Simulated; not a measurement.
# Au4Ba2P8As, PBE: a self-consistent calculation at fixed positions

Program: an electronic-structure code (development build), plane waves with its own PAW datasets. The cell is a crystal's, with a point defect. It was generated, and needn't be a real material.

## Input

Lengths are in Å, energies in eV and positions fractional. Keys for the starting density, mixing and convergence are left out.

```yaml
crystal:
  lattice:
    - [-3.281356, 4.542941, -0.007861]
    - [3.275331, -0.023794, 11.074198]
    - [3.25866, 4.52626, -0.004685]
  atoms:
    - { symbol: Au, position: [0.296758, 0.582711, 0.963704] }
    - { symbol: Au, position: [0.983233, 0.931131, 0.29479] }
    - { symbol: Au, position: [0.721489, 0.422635, 0.038932] }
    - { symbol: Au, position: [0.048783, 0.070955, 0.701776] }
    - { symbol: Ba, position: [0.12386, 0.24713, 0.142894] }
    - { symbol: Ba, position: [0.866022, 0.752278, 0.906451] }
    - { symbol: P, position: [0.148584, 0.597324, 0.41242] }
    - { symbol: P, position: [0.48776, 0.601411, 0.505421] }
    - { symbol: P, position: [0.533124, 0.891215, 0.518123] }
    - { symbol: P, position: [0.406734, 0.922428, 0.119996] }
    - { symbol: P, position: [0.849159, 0.407409, 0.580918] }
    - { symbol: P, position: [0.499213, 0.401276, 0.50534] }
    - { symbol: P, position: [0.480172, 0.099223, 0.525112] }
    - { symbol: P, position: [0.586614, 0.085565, 0.896525] }
    - { symbol: As, position: [0.6236, 0.273264, 0.45603] }
kpoints:
  mp_grid: { grid: [4, 2, 4], shift: [0.0, 0.0, 0.0] }
magnetization:
  spin_polarized: true
scf:
  occupations: { method: fermi_dirac }
hamiltonian:
  pseudopotentials: { kind: paw }
  xc: pbe
total_charge: 1
basis:
  ecutwfc: 420
```

## Result

- Free energy: -75404.8441 eV per cell, -5026.9896 eV per atom (its zero depends on the PAW datasets)
- Energy extrapolated to zero smearing: -75404.7428 eV per cell
- Valence electrons: 150
- k-points at the start of the run: 20
- Spin: collinear, with every site's spin moment under 0.01 μB

Electrons near each atom are the smooth valence density's integral over a sphere (radii in Å: Au 1.40, Ba 1.40, P 1.39, As 1.40). The spheres may overlap, only waves up to 11 Å⁻¹ are summed, and the values aren't ionic charges.

| Atom | Electrons |
|---|---|
| Au 1 | 17.88 |
| Au 2 | 17.99 |
| Au 3 | 17.92 |
| Au 4 | 17.96 |
| Ba 5 | 7.37 |
| Ba 6 | 7.31 |
| P 7 | 4.67 |
| P 8 | 4.71 |
| P 9 | 4.35 |
| P 10 | 4.91 |
| P 11 | 4.94 |
| P 12 | 6.16 |
| P 13 | 5.33 |
| P 14 | 4.87 |
| As 15 | 15.68 |

Long-wave Fourier components of the smooth valence density, as its integral over the cell times exp(-iG·r), in electrons:

| h k l | d, Å | Re | Im |
|---|---|---|---|
| 0 1 0 | 11.073 | -0.49 | -13.7 |
| 0 2 0 | 5.536 | 22.7 | 2.59 |
| 1 -1 0 | 5.173 | 11.6 | -12.4 |
| 1 0 0 | 5.168 | 7.70 | 6.43 |
| 0 0 1 | 5.148 | 4.38 | -4.61 |
| 0 1 1 | 5.146 | -22.1 | 14.6 |
| 1 0 1 | 4.535 | 8.72 | -6.74 |
| 1 -2 0 | 4.319 | 45.2 | -8.61 |
| 1 1 0 | 4.310 | 41.9 | 3.24 |
| 0 1 -1 | 4.303 | -24.4 | 12.0 |
| 0 2 1 | 4.299 | 39.1 | -0.16 |
| 1 -1 1 | 4.200 | -13.4 | 11.2 |
| 1 1 1 | 4.192 | 4.01 | -10.8 |
| 0 3 0 | 3.691 | 10.4 | 9.97 |

This state isn't known to be the ground state.
